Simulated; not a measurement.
# SbNi2Li3O6, PBE: a self-consistent calculation at fixed positions

Program: an electronic-structure code (development build), plane waves with its own PAW datasets. The cell is a slab in vacuum. It was generated, and needn't be a real material.

## Input

Lengths are in Å, energies in eV and positions fractional. Keys for the starting density, mixing and convergence are left out.

```yaml
crystal:
  lattice:
    - [5.254736, 0.0, 0.0]
    - [-2.650437, -4.561879, 0.0]
    - [0.0, 0.0, 14.87479]
  atoms:
    - { symbol: Sb, position: [0.050535, 0.04575, 0.038787] }
    - { symbol: Ni, position: [0.6992, 0.374371, 0.038398] }
    - { symbol: Ni, position: [0.389588, 0.711335, 0.035779] }
    - { symbol: Li, position: [0.041665, 0.371643, 0.20621] }
    - { symbol: Li, position: [0.342329, 0.03308, 0.201178] }
    - { symbol: Li, position: [0.683977, 0.671864, 0.207195] }
    - { symbol: O, position: [0.064925, 0.027296, 0.296775] }
    - { symbol: O, position: [0.328643, 0.363063, 0.107798] }
    - { symbol: O, position: [0.368047, 0.729121, 0.293651] }
    - { symbol: O, position: [0.668235, 0.984412, 0.113716] }
    - { symbol: O, position: [0.043342, 0.721541, 0.11623] }
    - { symbol: O, position: [0.728519, 0.385353, 0.291952] }
kpoints:
  mp_grid: { grid: [4, 4, 1], shift: [0.0, 0.0, 0.0] }
magnetization:
  spin_polarized: false
scf:
  occupations: { method: fermi_dirac }
  lower_state_search: "off"
hamiltonian:
  pseudopotentials: { kind: paw }
  xc: pbe
basis:
  ecutwfc: 420
```

## Result

- Free energy: -22169.6229 eV per cell, -1847.4686 eV per atom (its zero depends on the PAW datasets)
- Energy extrapolated to zero smearing: -22169.3106 eV per cell
- Valence electrons: 96
- k-points at the start of the run: 10
- Spin: not polarised

Electrons near each atom are the smooth valence density's integral over a sphere (radii in Å: Sb 1.40, Ni 1.38, Li 1.40, O 0.95). The spheres may overlap, only waves up to 11 Å⁻¹ are summed, and the values aren't ionic charges.

| Atom | Electrons |
|---|---|
| Sb 1 | 13.45 |
| Ni 2 | 17.20 |
| Ni 3 | 17.65 |
| Li 4 | 2.91 |
| Li 5 | 3.15 |
| Li 6 | 2.93 |
| O 7 | 5.20 |
| O 8 | 5.74 |
| O 9 | 5.20 |
| O 10 | 5.60 |
| O 11 | 5.63 |
| O 12 | 5.23 |

Long-wave Fourier components of the smooth valence density, as the integral over the cell of the density times exp(-iG·r), in electrons:

| h k l | d, Å | Re | Im |
|---|---|---|---|
| 0 0 1 | 14.875 | 59.4 | -48.8 |
| 0 0 2 | 7.437 | 23.6 | -33.6 |
| 0 0 3 | 4.958 | 31.5 | -26.9 |
| 1 -1 0 | 4.564 | -2.67 | -0.95 |
| 0 1 0 | 4.562 | -2.83 | 3.34 |
| 1 0 0 | 4.543 | -5.54 | -1.27 |
| 1 -1 1 | 4.363 | -3.02 | 2.15 |
| 1 -1 -1 | 4.363 | -0.23 | -0.02 |
| 0 1 1 | 4.361 | -1.55 | 1.92 |
| 0 1 -1 | 4.361 | -5.54 | 1.58 |
| 1 0 1 | 4.345 | -7.84 | 0.82 |
| 1 0 -1 | 4.345 | -5.01 | -0.40 |
| 1 -1 2 | 3.890 | -0.15 | 1.96 |
| 1 -1 -2 | 3.890 | -2.37 | 1.83 |

This state isn't known to be the ground state. Spin polarisation was switched off, and a magnetic state may lie much lower.
